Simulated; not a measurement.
# YRbSe2, PBE with spin-orbit coupling: a self-consistent calculation at fixed positions

Program: an electronic-structure code (development build), plane waves with its own PAW datasets. The cell is a known structure type with other elements put in, at an estimated volume, with no exact symmetry. It was generated, and needn't be a real material.

## Input

Lengths are in Å, energies in eV and positions fractional. Keys for the starting density, mixing and convergence are left out.

```yaml
crystal:
  lattice:
    - [4.16504287, 0.05012893, -0.01184532]
    - [-2.03910853, 3.70664328, -0.03790644]
    - [-2.09033551, 1.12362437, 7.97247731]
  atoms:
    - { symbol: "Y", position: [0.506118, 0.501204, 0.49662] }
    - { symbol: Rb, position: [0.984412, 0.979114, 0.987553] }
    - { symbol: Se, position: [0.2251, 0.732227, 0.692181] }
    - { symbol: Se, position: [0.77854, 0.246467, 0.306368] }
kpoints:
  mp_grid: { grid: [5, 5, 3], shift: [0.0, 0.0, 0.5] }
magnetization:
  noncollinear: true
  spin_orbit: true
scf:
  occupations: { method: fermi_dirac, width: 0.082 }
hamiltonian:
  pseudopotentials: { kind: paw_fr }
  xc: pbe
basis:
  ecutwfc: 420
```

## Result

- Free energy: -18062.6550 eV per cell, -4515.6637 eV per atom (its zero depends on the PAW datasets)
- Energy extrapolated to zero smearing: -18062.6550 eV per cell
- Valence electrons: 52
- k-points at the start of the run: 38
- Spin: spinor wavefunctions, with every site's spin moment under 0.01 μB

Electrons near each atom are the smooth valence density's integral over a sphere (radii in Å: Y 1.40, Rb 1.40, Se 1.40). The spheres may overlap, only waves up to 11 Å⁻¹ are summed, and the values aren't ionic charges.

| Atom | Electrons |
|---|---|
| Y 1 | 8.79 |
| Rb 2 | 7.46 |
| Se 3 | 15.13 |
| Se 4 | 15.12 |

Long-wave Fourier components of the smooth valence density, as its integral over the cell times exp(-iG·r), in electrons:

| h k l | d, Å | Re | Im |
|---|---|---|---|
| 0 0 1 | 7.979 | -12.4 | 0.36 |
| 0 0 2 | 3.990 | -7.06 | 0.98 |
| 0 1 0 | 3.699 | -2.30 | 0.67 |
| 1 0 0 | 3.622 | 2.97 | 0.69 |
| 1 -1 -1 | 3.557 | 4.55 | -0.71 |
| 0 1 1 | 3.538 | -11.1 | -0.46 |
| 1 0 -1 | 3.527 | -12.6 | 0.11 |
| 1 -1 0 | 3.454 | -12.7 | 1.51 |
| 0 1 -1 | 3.200 | 31.8 | 1.44 |
| 1 0 1 | 3.108 | 29.1 | 0.53 |
| 1 -1 -2 | 3.076 | 27.9 | -2.81 |
| 1 0 -2 | 2.937 | 10.2 | -0.04 |
| 0 1 2 | 2.909 | 13.6 | 2.09 |
| 1 -1 1 | 2.887 | 8.80 | -0.51 |

This state isn't known to be the ground state.
